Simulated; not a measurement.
# La2Sb2, r2SCAN: a self-consistent calculation at fixed positions

Program: an electronic-structure code (development build), plane waves with its own PAW datasets. The cell is strained, with displaced atoms. It was generated, and needn't be a real material.

## Input

Lengths are in Å, energies in eV and positions fractional. Keys for the starting density, mixing and convergence are left out.

```yaml
crystal:
  lattice:
    - [-3.19085, 6.377253, 3.204898]
    - [3.226511, -0.033842, 3.308244]
    - [3.248464, 3.245331, -0.055796]
  atoms:
    - { symbol: La, position: [0.989024, 0.08711, 0.996649] }
    - { symbol: La, position: [0.483576, 0.538181, 0.995095] }
    - { symbol: Sb, position: [0.315725, 0.814651, 0.429374] }
    - { symbol: Sb, position: [0.766903, 0.251931, 0.4211] }
kpoints:
  mp_grid: { grid: [3, 5, 5], shift: [0.5, 0.5, 0.5] }
magnetization:
  spin_polarized: false
scf:
  occupations: { method: fermi_dirac, width: 0.0805 }
  lower_state_search: "off"
hamiltonian:
  pseudopotentials: { kind: paw }
  xc: r2scan
basis:
  ecutwfc: 500
```

## Result

- Free energy: -25531.6500 eV per cell, -6382.9125 eV per atom (its zero depends on the PAW datasets)
- Energy extrapolated to zero smearing: -25531.6489 eV per cell
- Valence electrons: 52
- k-points at the start of the run: 38
- Spin: not polarised

Electrons near each atom are the smooth valence density's integral over a sphere (radii in Å: La 1.40, Sb 1.40). The spheres may overlap, only waves up to 11 Å⁻¹ are summed, and the values aren't ionic charges.

| Atom | Electrons |
|---|---|
| La 1 | 8.23 |
| La 2 | 8.26 |
| Sb 3 | 13.38 |
| Sb 4 | 13.41 |

Long-wave Fourier components of the smooth valence density, as its integral over the cell times exp(-iG·r), in electrons:

| h k l | d, Å | Re | Im |
|---|---|---|---|
| 1 0 0 | 7.404 | -4.04 | 0.76 |
| 0 1 0 | 4.003 | 3.52 | -2.60 |
| 1 0 1 | 3.946 | 3.84 | 0.54 |
| 0 1 1 | 3.902 | -5.34 | -2.92 |
| 0 0 1 | 3.815 | -7.92 | -9.42 |
| 1 -1 0 | 3.780 | -11.5 | 6.14 |
| 1 1 1 | 3.730 | -9.34 | -3.02 |
| 2 0 0 | 3.702 | -6.77 | 11.9 |
| 1 1 0 | 3.309 | 25.0 | -11.0 |
| 1 -1 -1 | 3.228 | 24.2 | -5.67 |
| 2 0 1 | 3.224 | 26.7 | 0.84 |
| 1 0 -1 | 3.020 | 1.64 | -1.56 |
| 2 -1 0 | 2.962 | 1.28 | 0.22 |
| 2 1 1 | 2.955 | 8.32 | -3.76 |

This state isn't known to be the ground state.
